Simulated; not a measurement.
# PtMnSb, PBE: a self-consistent calculation at fixed positions

Program: an electronic-structure code (development build), plane waves with its own PAW datasets. The cell matches entry 1538786 of the Crystallography Open Database, at 1.034 times its volume per atom.

## Input

Lengths are in Å, energies in eV and positions fractional. Keys for the starting density, mixing and convergence are left out.

```yaml
crystal:
  lattice:
    - [0.0, 3.134621, 3.134621]
    - [3.134621, 0.0, 3.134621]
    - [3.134621, 3.134621, 0.0]
  atoms:
    - { symbol: Pt, position: [0.25, 0.25, 0.25] }
    - { symbol: Mn, position: [0.0, 0.0, 0.0] }
    - { symbol: Sb, position: [0.5, 0.5, 0.5] }
kpoints:
  mp_grid: { grid: [5, 5, 5], shift: [0.0, 0.0, 0.0] }
magnetization:
  spin_polarized: false
scf:
  occupations: { method: gaussian, width: 0.0607 }
  lower_state_search: "off"
hamiltonian:
  pseudopotentials: { kind: paw }
  xc: pbe
basis:
  ecutwfc: 420
```

## Result

- Free energy: -22905.1438 eV per cell, -7635.0479 eV per atom (its zero depends on the PAW datasets)
- Energy extrapolated to zero smearing: -22905.1316 eV per cell
- Valence electrons: 48
- k-points at the start of the run: 10
- Spin: not polarised

Electrons near each atom are the smooth valence density's integral over a sphere (radii in Å: Pt 1.40, Mn 1.40, Sb 1.40). The spheres may overlap, only waves up to 11 Å⁻¹ are summed, and the values aren't ionic charges.

| Atom | Electrons |
|---|---|
| Pt 1 | 17.10 |
| Mn 2 | 14.21 |
| Sb 3 | 13.14 |

Long-wave Fourier components of the smooth valence density, as its integral over the cell times exp(-iG·r), in electrons:

| h k l | d, Å | Re | Im |
|---|---|---|---|
| 0 0 1 | 3.619 | 1.35 | -12.6 |
| 0 1 0 | 3.619 | 1.35 | -12.6 |
| 1 0 0 | 3.619 | 1.35 | -12.6 |
| 1 1 1 | 3.619 | 1.35 | 12.6 |
| 0 1 1 | 3.135 | 8.53 | 0.00 |
| 1 0 1 | 3.135 | 8.53 | 0.00 |
| 1 1 0 | 3.135 | 8.53 | 0.00 |
| 0 1 -1 | 2.216 | 22.3 | 0.00 |
| 1 0 -1 | 2.216 | 22.3 | 0.00 |
| 1 1 2 | 2.216 | 22.3 | 0.00 |
| 1 2 1 | 2.216 | 22.3 | 0.00 |
| 1 -1 0 | 2.216 | 22.3 | 0.00 |
| 2 1 1 | 2.216 | 22.3 | 0.00 |
| 0 1 2 | 1.890 | 1.65 | 5.62 |

This state isn't known to be the ground state.
